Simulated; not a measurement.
# FeI2, PBE with spin-orbit coupling: a self-consistent calculation at fixed positions

Program: an electronic-structure code (development build), plane waves with its own PAW datasets. The cell is strained, with displaced atoms. It was generated, and needn't be a real material.

## Input

Lengths are in Å, energies in eV and positions fractional. Keys for the starting density, mixing and convergence are left out.

```yaml
crystal:
  lattice:
    - [1.958327, 3.597696, 0.027578]
    - [-2.196431, 3.735165, 0.01668]
    - [0.018207, 0.042693, 6.804407]
  atoms:
    - { symbol: Fe, position: [0.016712, 0.001755, 0.98938], spin: 4, spin_axis: [0.00268, 0.00627, 0.99998] }
    - { symbol: I, position: [0.357391, 0.335179, 0.277487] }
    - { symbol: I, position: [0.69446, 0.653524, 0.755082] }
kpoints:
  mp_grid: { grid: [5, 5, 3], shift: [0.5, 0.0, 0.5] }
magnetization:
  noncollinear: true
  spin_orbit: true
scf:
  occupations: { method: fermi_dirac }
hamiltonian:
  pseudopotentials: { kind: paw_fr }
  xc: pbe
basis:
  ecutwfc: 420
```

## Result

- Free energy: -19512.5281 eV per cell, -6504.1760 eV per atom (its zero depends on the PAW datasets)
- Energy extrapolated to zero smearing: -19512.4725 eV per cell
- Valence electrons: 50
- k-points at the start of the run: 75
- Spin: spinor wavefunctions
- Total spin moment of the cell: about (0.9, 1.5, 3.6) μB

Electrons near each atom are the smooth valence density's integral over a sphere (radii in Å: Fe 1.40, I 1.40). The spheres may overlap, only waves up to 11 Å⁻¹ are summed, and the values aren't ionic charges. The spin moments are the program's own, under a smooth weight round each atom that overlaps its neighbours', so an atom can show some of a neighbour's spin and they needn't add up to the total.

| Atom | Electrons | Spin moment (x, y, z), μB |
|---|---|---|
| Fe 1 | 14.79 | 0.77, 1.24, 2.92 |
| I 2 | 15.04 | 0.03, 0.04, 0.10 |
| I 3 | 15.07 | 0.03, 0.04, 0.09 |

Long-wave Fourier components of the smooth valence density, as its integral over the cell times exp(-iG·r), in electrons:

| h k l | d, Å | Re | Im |
|---|---|---|---|
| 0 0 1 | 6.804 | 12.5 | 1.14 |
| 0 1 0 | 3.715 | -0.32 | -0.60 |
| 1 1 0 | 3.660 | 1.41 | -0.04 |
| 1 0 0 | 3.512 | 1.07 | 0.54 |
| 0 0 2 | 3.402 | -9.75 | 6.13 |
| 0 1 1 | 3.262 | -5.57 | 1.83 |
| 0 1 -1 | 3.259 | 30.5 | 1.67 |
| 1 1 1 | 3.240 | 30.9 | -5.04 |
| 1 1 -1 | 3.207 | -6.63 | -1.68 |
| 1 0 1 | 3.135 | -5.37 | 4.17 |
| 1 0 -1 | 3.107 | 30.1 | -3.11 |
| 0 1 2 | 2.510 | 21.0 | -0.61 |
| 1 1 2 | 2.508 | 15.6 | -1.68 |
| 0 1 -2 | 2.507 | 16.9 | 0.18 |

This state isn't known to be the ground state.
